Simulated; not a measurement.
# Ru2O6Y2, PBE +U: a self-consistent calculation at fixed positions

Program: an electronic-structure code (development build), plane waves with its own PAW datasets. The cell is a known structure type with other elements put in, at an estimated volume. It was generated, and needn't be a real material.

## Input

Lengths are in Å, energies in eV and positions fractional. Keys for the starting density, mixing and convergence are left out.

```yaml
crystal:
  lattice:
    - [0.0, 4.15216483, 4.15216483]
    - [4.15216483, 0.0, 4.15216483]
    - [4.15216483, 4.15216483, 0.0]
  symmetry: { detect: false, time_reversal: true }
  atoms:
    - { symbol: Ru, position: [0.0, 0.0, 0.0], spin: 5.0 }
    - { symbol: Ru, position: [0.5, 0.5, 0.5], spin: 5.0 }
    - { symbol: O, position: [0.75, 0.25, 0.25] }
    - { symbol: O, position: [0.25, 0.75, 0.75] }
    - { symbol: O, position: [0.25, 0.75, 0.25] }
    - { symbol: O, position: [0.75, 0.25, 0.75] }
    - { symbol: O, position: [0.25, 0.25, 0.75] }
    - { symbol: O, position: [0.75, 0.75, 0.25] }
    - { symbol: "Y", position: [0.25, 0.25, 0.25] }
    - { symbol: "Y", position: [0.75, 0.75, 0.75] }
kpoints:
  mp_grid: { grid: [4, 4, 4], shift: [0.0, 0.0, 0.0] }
magnetization:
  spin_polarized: true
scf:
  occupations: { method: fermi_dirac, width: 0.0493 }
hamiltonian:
  pseudopotentials: { kind: paw }
  xc: pbe
  hubbard:
    projectors: all-electron-ortho-atomic
    sites: [{ species: Ru, l: d, u_eff: 2.47 }]
basis:
  ecutwfc: 420
```

## Result

- Free energy: -22855.8953 eV per cell, -2285.5895 eV per atom (its zero depends on the PAW datasets)
- Energy extrapolated to zero smearing: -22855.8939 eV per cell
- Valence electrons: 90
- k-points at the start of the run: 36
- Spin: collinear
- Total spin moment of the cell: about 2.0 μB

Electrons near each atom are the smooth valence density's integral over a sphere (radii in Å: Ru 1.40, O 0.95, Y 1.40). The spheres may overlap, only waves up to 11 Å⁻¹ are summed, and the values aren't ionic charges. The spin moments are the program's own, from other spheres that don't overlap.

| Atom | Electrons | Spin moment, μB |
|---|---|---|
| Ru 1 | 15.27 | 0.65 |
| Ru 2 | 15.27 | 0.65 |
| O 3 | 5.61 | 0.04 |
| O 4 | 5.61 | 0.04 |
| O 5 | 5.60 | 0.04 |
| O 6 | 5.60 | 0.04 |
| O 7 | 5.60 | 0.04 |
| O 8 | 5.60 | 0.04 |
| Y 9 | 8.42 | 0.01 |
| Y 10 | 8.42 | 0.01 |

Long-wave Fourier components of the smooth valence density, as the integral over the cell of the density times exp(-iG·r), in electrons:

| h k l | d, Å | Re | Im |
|---|---|---|---|
| 0 1 1 | 4.152 | 20.6 | 0.00 |
| 1 0 1 | 4.152 | 20.6 | 0.00 |
| 1 1 0 | 4.152 | 20.6 | 0.00 |
| 0 1 -1 | 2.936 | 19.7 | 0.00 |
| 1 0 -1 | 2.936 | 19.9 | 0.00 |
| 1 1 2 | 2.936 | 19.9 | 0.00 |
| 1 2 1 | 2.936 | 19.8 | 0.00 |
| 1 -1 0 | 2.936 | 19.8 | 0.00 |
| 2 1 1 | 2.936 | 19.9 | 0.00 |
| 1 -1 1 | 2.504 | -0.10 | 0.00 |
| 1 -1 -1 | 2.504 | -0.09 | 0.00 |
| 2 0 1 | 2.504 | -0.10 | 0.00 |
| 1 2 0 | 2.504 | 0.10 | 0.00 |
| 1 2 2 | 2.504 | 0.09 | 0.00 |

This state isn't known to be the ground state.
